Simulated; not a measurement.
# Ag4Fe4S8Be, r2SCAN: a self-consistent calculation at fixed positions

Program: an electronic-structure code (development build), plane waves with its own PAW datasets. The cell is a crystal's, with a point defect. It was generated, and needn't be a real material.

## Input

Lengths are in Å, energies in eV and positions fractional. Keys for the starting density, mixing and convergence are left out.

```yaml
crystal:
  lattice:
    - [-2.476969, 7.944449, 5.235332]
    - [5.365967, 0.022879, 0.172112]
    - [2.522728, 2.714484, -5.31214]
  atoms:
    - { symbol: Ag, position: [0.00108, 0.002454, 0.010878] }
    - { symbol: Ag, position: [0.501453, 0.002931, 0.502738] }
    - { symbol: Ag, position: [0.372525, 0.264041, 0.863241] }
    - { symbol: Ag, position: [0.871134, 0.249011, 0.376555] }
    - { symbol: Fe, position: [0.2524, 0.507716, 0.247815] }
    - { symbol: Fe, position: [0.750392, 0.500271, 0.752013] }
    - { symbol: Fe, position: [0.131172, 0.749339, 0.621149] }
    - { symbol: Fe, position: [0.63459, 0.757, 0.128389] }
    - { symbol: S, position: [0.190826, 0.417036, 0.930371] }
    - { symbol: S, position: [0.687817, 0.413767, 0.431299] }
    - { symbol: S, position: [0.291838, 0.125947, 0.543099] }
    - { symbol: S, position: [0.787083, 0.123229, 0.049506] }
    - { symbol: S, position: [0.437566, 0.836593, 0.18329] }
    - { symbol: S, position: [0.935547, 0.840427, 0.680466] }
    - { symbol: S, position: [0.088037, 0.631273, 0.319864] }
    - { symbol: S, position: [0.581788, 0.618087, 0.833865] }
    - { symbol: Be, position: [0.774806, 0.043447, 0.748784] }
kpoints:
  mp_grid: { grid: [2, 4, 3], shift: [0.5, 0.0, 0.5] }
magnetization:
  spin_polarized: false
scf:
  occupations: { method: fermi_dirac, width: 0.0579 }
  lower_state_search: "off"
hamiltonian:
  pseudopotentials: { kind: paw }
  xc: r2scan
basis:
  ecutwfc: 500
```

## Result

- Free energy: -55699.1340 eV per cell, -3276.4196 eV per atom (its zero depends on the PAW datasets)
- Energy extrapolated to zero smearing: -55699.0435 eV per cell
- Valence electrons: 190
- k-points at the start of the run: 12
- Spin: not polarised

Electrons near each atom are the smooth valence density's integral over a sphere (radii in Å: Ag 1.40, Fe 1.40, S 1.32, Be 1.31). The spheres may overlap, only waves up to 11 Å⁻¹ are summed, and the values aren't ionic charges.

| Atom | Electrons |
|---|---|
| Ag 1 | 18.22 |
| Ag 2 | 18.20 |
| Ag 3 | 18.25 |
| Ag 4 | 18.29 |
| Fe 5 | 16.10 |
| Fe 6 | 16.13 |
| Fe 7 | 15.98 |
| Fe 8 | 16.13 |
| S 9 | 5.56 |
| S 10 | 5.60 |
| S 11 | 5.53 |
| S 12 | 5.71 |
| S 13 | 5.49 |
| S 14 | 5.55 |
| S 15 | 5.61 |
| S 16 | 5.59 |
| Be 17 | 1.88 |

Long-wave Fourier components of the smooth valence density, as its integral over the cell times exp(-iG·r), in electrons:

| h k l | d, Å | Re | Im |
|---|---|---|---|
| 1 0 0 | 9.492 | -0.22 | 1.89 |
| 0 0 1 | 5.984 | -0.92 | 0.61 |
| 1 0 -1 | 5.370 | 0.59 | 2.48 |
| 0 1 0 | 4.922 | 1.76 | -1.41 |
| 1 0 1 | 4.802 | 3.12 | -2.65 |
| 2 0 0 | 4.746 | -4.41 | 1.43 |
| 1 -1 0 | 4.720 | 0.12 | 2.24 |
| 1 -1 -1 | 4.676 | 3.75 | -0.60 |
| 0 1 1 | 4.639 | 1.20 | -0.76 |
| 1 1 0 | 4.087 | 2.12 | 2.94 |
| 2 0 -1 | 3.964 | 1.14 | 0.12 |
| 2 -1 -1 | 3.858 | 0.49 | 0.63 |
| 1 1 1 | 3.796 | -0.63 | -1.21 |
| 2 -1 0 | 3.761 | -0.30 | 0.04 |

This state isn't known to be the ground state.
